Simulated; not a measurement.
# Ho3Al9, PBE: a self-consistent calculation at fixed positions

Program: an electronic-structure code (development build), plane waves with its own PAW datasets. The cell is disordered. It was generated, and needn't be a real material.

## Input

Lengths are in Å, energies in eV and positions fractional. Keys for the starting density, mixing and convergence are left out.

```yaml
crystal:
  lattice:
    - [6.151834, -0.079573, -0.52567]
    - [1.15364, 6.112424, -0.801741]
    - [-0.121268, -0.549895, 6.816642]
  atoms:
    - { symbol: Ho, position: [0.0178, 0.700878, 0.803546] }
    - { symbol: Al, position: [0.681258, 0.029671, 0.087121] }
    - { symbol: Al, position: [0.355821, 0.020588, 0.279974] }
    - { symbol: Al, position: [0.404434, 0.003993, 0.654035] }
    - { symbol: Ho, position: [0.940742, 0.050342, 0.476993] }
    - { symbol: Ho, position: [0.042017, 0.235241, 0.990003] }
    - { symbol: Al, position: [0.930682, 0.492148, 0.387203] }
    - { symbol: Al, position: [0.534871, 0.666974, 0.399508] }
    - { symbol: Al, position: [0.171966, 0.659767, 0.212121] }
    - { symbol: Al, position: [0.651922, 0.451217, 0.669245] }
    - { symbol: Al, position: [0.470725, 0.331062, 0.924041] }
    - { symbol: Al, position: [0.695738, 0.627276, 0.069075] }
kpoints:
  mp_grid: { grid: [3, 3, 3], shift: [0.5, 0.5, 0.5] }
magnetization:
  spin_polarized: false
scf:
  occupations: { method: fermi_dirac }
  lower_state_search: "off"
hamiltonian:
  pseudopotentials: { kind: paw }
  xc: pbe
basis:
  ecutwfc: 420
```

## Result

- Free energy: -38786.5508 eV per cell, -3232.2126 eV per atom (its zero depends on the PAW datasets)
- Energy extrapolated to zero smearing: -38785.5364 eV per cell
- Valence electrons: 90
- k-points at the start of the run: 14
- Spin: not polarised

Electrons near each atom are the smooth valence density's integral over a sphere (radii in Å: Ho 1.40, Al 1.40). The spheres may overlap, only waves up to 11 Å⁻¹ are summed, and the values aren't ionic charges.

| Atom | Electrons |
|---|---|
| Ho 1 | 19.02 |
| Al 2 | 2.22 |
| Al 3 | 2.19 |
| Al 4 | 2.08 |
| Ho 5 | 19.04 |
| Ho 6 | 19.09 |
| Al 7 | 2.26 |
| Al 8 | 2.42 |
| Al 9 | 2.24 |
| Al 10 | 2.17 |
| Al 11 | 2.29 |
| Al 12 | 2.32 |

Long-wave Fourier components of the smooth valence density, as its integral over the cell times exp(-iG·r), in electrons:

| h k l | d, Å | Re | Im |
|---|---|---|---|
| 0 0 1 | 6.674 | 6.58 | 11.8 |
| 1 0 0 | 6.059 | 46.5 | 1.68 |
| 0 1 0 | 6.049 | 11.1 | -4.83 |
| 0 1 -1 | 4.992 | -3.80 | -0.23 |
| 1 1 0 | 4.684 | 8.80 | -1.36 |
| 1 0 -1 | 4.641 | 3.45 | -22.7 |
| 1 0 1 | 4.346 | 7.63 | 3.02 |
| 1 1 -1 | 4.260 | -5.42 | -3.57 |
| 0 1 1 | 4.102 | -26.3 | -13.5 |
| 1 -1 0 | 3.966 | 9.80 | 7.69 |
| 1 -1 1 | 3.544 | 7.54 | -5.36 |
| 1 1 1 | 3.515 | -30.8 | -12.2 |
| 0 0 2 | 3.337 | 16.6 | 14.4 |
| 1 -1 -1 | 3.290 | -21.0 | 6.00 |

This state isn't known to be the ground state.
